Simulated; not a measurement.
# Se2GdDy, r2SCAN: a self-consistent calculation at fixed positions

Program: an electronic-structure code (development build), plane waves with its own PAW datasets. The cell is a known structure type with other elements put in, then strained and with its atoms displaced. It was generated, and needn't be a real material.

## Input

Lengths are in Å, energies in eV and positions fractional. Keys for the starting density, mixing and convergence are left out.

```yaml
crystal:
  lattice:
    - [4.003537, -0.033236, 0.067577]
    - [-1.885727, 1.281572, 7.398305]
    - [2.030552, -3.460263, -0.020746]
  atoms:
    - { symbol: Se, position: [0.254986, 0.682787, 0.218166] }
    - { symbol: Se, position: [0.789154, 0.287118, 0.728397] }
    - { symbol: Gd, position: [0.513903, 0.474203, 0.416652], spin: 7.0 }
    - { symbol: Dy, position: [0.008236, 0.002491, 0.004567], spin: -5.0 }
kpoints:
  mp_grid: { grid: [5, 3, 5], shift: [0.0, 0.0, 0.0] }
magnetization:
  spin_polarized: true
scf:
  occupations: { method: fermi_dirac }
hamiltonian:
  pseudopotentials: { kind: paw }
  xc: r2scan
basis:
  ecutwfc: 500
```

## Result

- Free energy: -30927.5886 eV per cell, -7731.8972 eV per atom (its zero depends on the PAW datasets)
- Energy extrapolated to zero smearing: -30927.5170 eV per cell
- Valence electrons: 70
- k-points at the start of the run: 38
- Spin: collinear
- Total spin moment of the cell: about 2.2 μB

Electrons near each atom are the smooth valence density's integral over a sphere (radii in Å: Se 1.40, Gd 1.40, Dy 1.40). The spheres may overlap, only waves up to 11 Å⁻¹ are summed, and the values aren't ionic charges. The spin moments are the program's own, from other spheres that don't overlap.

| Atom | Electrons | Spin moment, μB |
|---|---|---|
| Se 1 | 15.24 | -0.02 |
| Se 2 | 15.36 | -0.02 |
| Gd 3 | 15.96 | 6.90 |
| Dy 4 | 17.75 | -4.51 |

Long-wave Fourier components of the smooth valence density, as its integral over the cell times exp(-iG·r), in electrons:

| h k l | d, Å | Re | Im |
|---|---|---|---|
| 0 1 0 | 7.408 | -7.32 | -3.78 |
| 0 2 0 | 3.704 | 6.75 | -0.30 |
| 1 -1 1 | 3.437 | 7.04 | -4.31 |
| 1 0 0 | 3.417 | 4.70 | -0.08 |
| 0 0 1 | 3.385 | 4.46 | -6.06 |
| 1 0 1 | 3.339 | 0.62 | 3.08 |
| 0 1 -1 | 3.318 | 1.82 | -2.18 |
| 1 -1 0 | 3.239 | 2.20 | 1.95 |
| 1 1 0 | 2.982 | 42.7 | -0.96 |
| 1 -2 1 | 2.935 | 41.1 | -2.43 |
| 0 1 1 | 2.885 | 39.3 | 11.0 |
| 0 2 -1 | 2.765 | 14.6 | 2.20 |
| 1 1 1 | 2.761 | 13.2 | -5.45 |
| 1 -2 0 | 2.659 | 13.0 | 0.08 |

A later search on this cell and these settings reached a state 1.1 meV per atom lower, so the state above isn't the ground state. An open f shell has many self-consistent states, and a run often ends in a higher one.
